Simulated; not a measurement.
# Ho2N2, r2SCAN +U: a self-consistent calculation at fixed positions

Program: an electronic-structure code (development build), plane waves with its own PAW datasets. The cell is a known structure type with other elements put in, at an estimated volume. It was generated, and needn't be a real material.

## Input

Lengths are in Å, energies in eV and positions fractional. Keys for the starting density, mixing and convergence are left out.

```yaml
crystal:
  lattice:
    - [4.85694349, 2.42847174, 2.42847174]
    - [2.42847174, 4.85694349, 2.42847174]
    - [2.42847174, 2.42847174, 4.85694349]
  atoms:
    - { symbol: Ho, position: [0.0, 0.0, 0.0], spin: 4.0 }
    - { symbol: Ho, position: [0.5, 0.5, 0.5], spin: 4.0 }
    - { symbol: "N", position: [0.25, 0.25, 0.25] }
    - { symbol: "N", position: [0.75, 0.75, 0.75] }
kpoints:
  mp_grid: { grid: [6, 6, 6], shift: [0.5, 0.5, 0.5] }
magnetization:
  spin_polarized: true
scf:
  occupations: { method: fermi_dirac }
hamiltonian:
  pseudopotentials: { kind: paw }
  xc: r2scan
  hubbard:
    projectors: all-electron-ortho-atomic
    sites: [{ species: Ho, l: f, u_eff: 3.66 }]
basis:
  ecutwfc: 500
```

## Result

- Free energy: -23441.0884 eV per cell, -5860.2721 eV per atom (its zero depends on the PAW datasets)
- Energy extrapolated to zero smearing: -23441.0868 eV per cell
- Valence electrons: 52
- k-points at the start of the run: 108 (the crystal's symmetry wasn't imposed)
- Spin: collinear
- Total spin moment of the cell: about 8.0 μB

Electrons near each atom are the smooth valence density's integral over a sphere (radii in Å: Ho 1.40, N 1.02). The spheres may overlap, only waves up to 11 Å⁻¹ are summed, and the values aren't ionic charges. The spin moments are the program's own, from other spheres that don't overlap.

| Atom | Electrons | Spin moment, μB |
|---|---|---|
| Ho 1 | 18.94 | 3.98 |
| Ho 2 | 18.94 | 3.98 |
| N 3 | 4.89 | -0.06 |
| N 4 | 4.89 | -0.06 |

Long-wave Fourier components of the smooth valence density, as its integral over the cell times exp(-iG·r), in electrons:

| h k l | d, Å | Re | Im |
|---|---|---|---|
| 0 1 1 | 2.804 | 18.9 | 0.00 |
| 1 0 1 | 2.804 | 18.9 | 0.00 |
| 1 1 0 | 2.804 | 18.9 | 0.00 |
| 2 2 2 | 2.804 | 18.9 | 0.00 |
| 2 1 1 | 2.429 | 28.5 | 0.00 |
| 1 1 2 | 2.429 | 28.5 | 0.00 |
| 1 2 1 | 2.429 | 28.5 | 0.00 |
| 1 0 -1 | 1.717 | 17.8 | 0.00 |
| 0 1 -1 | 1.717 | 17.8 | 0.00 |
| 1 -1 0 | 1.717 | 17.8 | 0.00 |
| 3 3 2 | 1.717 | 17.8 | 0.00 |
| 3 2 3 | 1.717 | 17.8 | 0.00 |
| 2 3 3 | 1.717 | 17.8 | 0.00 |
| 0 0 2 | 1.464 | 9.52 | 0.00 |

This state isn't known to be the ground state. An open f shell has many self-consistent states, and a run often ends in a higher one.
